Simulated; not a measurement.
# Hg4Cs4Y4Se11S, LDA: a self-consistent calculation at fixed positions

Program: an electronic-structure code (development build), plane waves with its own PAW datasets. The cell is a crystal's, with a point defect. It was generated, and needn't be a real material. It carries a charge of +1 e.

## Input

Lengths are in Å, energies in eV and positions fractional. Keys for the starting density, mixing and convergence are left out.

```yaml
crystal:
  lattice:
    - [8.320645, -0.001179, 0.005122]
    - [2.081267, -7.813657, 0.006311]
    - [4.153653, 0.006396, -10.841326]
  atoms:
    - { symbol: Hg, position: [0.349625, 0.088811, 0.75332] }
    - { symbol: Hg, position: [0.8474, 0.079822, 0.755132] }
    - { symbol: Hg, position: [0.160775, 0.90564, 0.255646] }
    - { symbol: Hg, position: [0.642696, 0.913858, 0.244064] }
    - { symbol: Cs, position: [0.497547, 0.529048, 0.759174] }
    - { symbol: Cs, position: [0.990194, 0.511372, 0.759549] }
    - { symbol: Cs, position: [0.013556, 0.48163, 0.2513] }
    - { symbol: Cs, position: [0.498101, 0.49883, 0.240014] }
    - { symbol: "Y", position: [0.990449, 0.002389, 0.998157] }
    - { symbol: "Y", position: [0.485221, 0.003968, 0.003828] }
    - { symbol: "Y", position: [0.25325, 0.992859, 0.49576] }
    - { symbol: "Y", position: [0.739751, 7.5e-05, 0.499419] }
    - { symbol: Se, position: [0.216953, 0.248263, 0.956758] }
    - { symbol: Se, position: [0.720522, 0.229105, 0.955347] }
    - { symbol: Se, position: [0.090688, 0.748445, 0.463205] }
    - { symbol: Se, position: [0.581418, 0.762643, 0.460298] }
    - { symbol: Se, position: [0.295318, 0.756868, 0.036845] }
    - { symbol: Se, position: [0.813766, 0.767034, 0.032701] }
    - { symbol: Se, position: [0.427723, 0.233095, 0.534878] }
    - { symbol: Se, position: [0.905723, 0.273132, 0.548256] }
    - { symbol: Se, position: [0.142288, 0.883157, 0.753759] }
    - { symbol: S, position: [0.654465, 0.867415, 0.760337] }
    - { symbol: Se, position: [0.34327, 0.112414, 0.236355] }
    - { symbol: Se, position: [0.853525, 0.128616, 0.230596] }
kpoints:
  mp_grid: { grid: [3, 3, 2], shift: [0.0, 0.5, 0.5] }
magnetization:
  spin_polarized: false
scf:
  occupations: { method: fermi_dirac }
  lower_state_search: "off"
hamiltonian:
  pseudopotentials: { kind: paw }
  xc: lda
total_charge: 1
basis:
  ecutwfc: 420
```

## Result

- Free energy: -151213.9947 eV per cell, -6300.5831 eV per atom (its zero depends on the PAW datasets)
- Energy extrapolated to zero smearing: -151213.8840 eV per cell
- Valence electrons: 341
- k-points at the start of the run: 9
- Spin: not polarised

Electrons near each atom are the smooth valence density's integral over a sphere (radii in Å: Hg 1.40, Cs 1.40, Y 1.40, Se 1.40, S 1.32). The spheres may overlap, only waves up to 11 Å⁻¹ are summed, and the values aren't ionic charges.

| Atom | Electrons |
|---|---|
| Hg 1 | 18.67 |
| Hg 2 | 18.74 |
| Hg 3 | 18.74 |
| Hg 4 | 18.70 |
| Cs 5 | 6.68 |
| Cs 6 | 6.67 |
| Cs 7 | 6.66 |
| Cs 8 | 6.67 |
| Y 9 | 9.00 |
| Y 10 | 8.91 |
| Y 11 | 8.81 |
| Y 12 | 8.79 |
| Se 13 | 15.06 |
| Se 14 | 15.15 |
| Se 15 | 15.02 |
| Se 16 | 15.06 |
| Se 17 | 15.02 |
| Se 18 | 15.08 |
| Se 19 | 15.04 |
| Se 20 | 14.92 |
| Se 21 | 15.11 |
| S 22 | 5.22 |
| Se 23 | 15.20 |
| Se 24 | 15.04 |

Long-wave Fourier components of the smooth valence density, as the integral over the cell of the density times exp(-iG·r), in electrons:

| h k l | d, Å | Re | Im |
|---|---|---|---|
| 0 0 1 | 10.844 | 6.48 | -7.70 |
| 0 1 0 | 7.813 | 113 | -4.18 |
| 1 0 0 | 7.541 | 4.95 | -9.01 |
| 1 0 1 | 7.537 | 5.99 | 8.46 |
| 0 1 -1 | 6.343 | -23.7 | 4.25 |
| 0 1 1 | 6.335 | 35.8 | -9.47 |
| 1 1 0 | 6.231 | 7.38 | -2.02 |
| 1 1 1 | 6.225 | 1.76 | 13.0 |
| 0 0 2 | 5.422 | -6.42 | 0.15 |
| 1 0 -1 | 5.378 | 0.97 | -7.87 |
| 1 0 2 | 5.373 | -2.35 | 8.83 |
| 1 -1 1 | 4.870 | 16.4 | 7.74 |
| 1 -1 0 | 4.869 | -9.99 | -8.86 |
| 1 1 -1 | 4.839 | 3.65 | -4.75 |

This state isn't known to be the ground state.
